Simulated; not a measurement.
# NC2S3Ho3, r2SCAN: a self-consistent calculation at fixed positions

Program: an electronic-structure code (development build), plane waves with its own PAW datasets. The cell is a stack of two films. It was generated, and needn't be a real material.

## Input

Lengths are in Å, energies in eV and positions fractional. Keys for the starting density, mixing and convergence are left out.

```yaml
crystal:
  lattice:
    - [3.510826, -0.103739, 0.10373]
    - [-1.323499, 3.26101, -0.087398]
    - [0.371371, -0.198743, 12.637988]
  atoms:
    - { symbol: "N", position: [0.897967, 0.600619, 0.074553] }
    - { symbol: C, position: [0.303785, 0.200846, 0.074663] }
    - { symbol: C, position: [0.500623, 0.991715, 0.076748] }
    - { symbol: S, position: [0.277133, 0.70069, 0.37589] }
    - { symbol: S, position: [0.620773, 0.370486, 0.642858] }
    - { symbol: S, position: [0.960081, 0.038369, 0.91238] }
    - { symbol: Ho, position: [0.6185, 0.378988, 0.240464] }
    - { symbol: Ho, position: [0.954029, 0.040566, 0.513241] }
    - { symbol: Ho, position: [0.288303, 0.708317, 0.777543] }
kpoints:
  mp_grid: { grid: [6, 6, 2], shift: [0.0, 0.5, 0.0] }
magnetization:
  spin_polarized: false
scf:
  occupations: { method: fermi_dirac }
  lower_state_search: standard
hamiltonian:
  pseudopotentials: { kind: paw }
  xc: r2scan
basis:
  ecutwfc: 500
```

## Result

- Free energy: -37589.9016 eV per cell, -4176.6557 eV per atom (its zero depends on the PAW datasets)
- Energy extrapolated to zero smearing: -37589.3810 eV per cell
- Valence electrons: 94
- k-points at the start of the run: 36
- Spin: not polarised

Electrons near each atom are the smooth valence density's integral over a sphere (radii in Å: N 1.02, C 1.06, S 1.32, Ho 1.40). The spheres may overlap, only waves up to 11 Å⁻¹ are summed, and the values aren't ionic charges.

| Atom | Electrons |
|---|---|
| N 1 | 4.50 |
| C 2 | 4.34 |
| C 3 | 4.32 |
| S 4 | 5.64 |
| S 5 | 5.68 |
| S 6 | 5.36 |
| Ho 7 | 19.19 |
| Ho 8 | 19.17 |
| Ho 9 | 19.10 |

Long-wave Fourier components of the smooth valence density, as its integral over the cell times exp(-iG·r), in electrons:

| h k l | d, Å | Re | Im |
|---|---|---|---|
| 0 0 1 | 12.617 | -6.99 | -0.85 |
| 0 0 2 | 6.309 | -9.52 | -3.76 |
| 0 0 3 | 4.206 | -19.3 | -1.19 |
| 0 1 0 | 3.220 | -0.01 | 0.10 |
| 1 0 0 | 3.212 | -0.57 | -0.47 |
| 0 0 4 | 3.154 | 27.4 | -14.3 |
| 1 0 1 | 3.145 | 7.49 | 4.08 |
| 0 1 -1 | 3.141 | 8.53 | -4.18 |
| 0 1 1 | 3.098 | -28.9 | 11.9 |
| 1 0 -1 | 3.081 | -29.3 | -13.0 |
| 1 -1 0 | 2.940 | -0.84 | -4.64 |
| 1 0 2 | 2.913 | 36.3 | 8.69 |
| 1 -1 1 | 2.906 | -31.0 | -16.6 |
| 0 1 -2 | 2.902 | 36.9 | -6.84 |

This state isn't known to be the ground state.
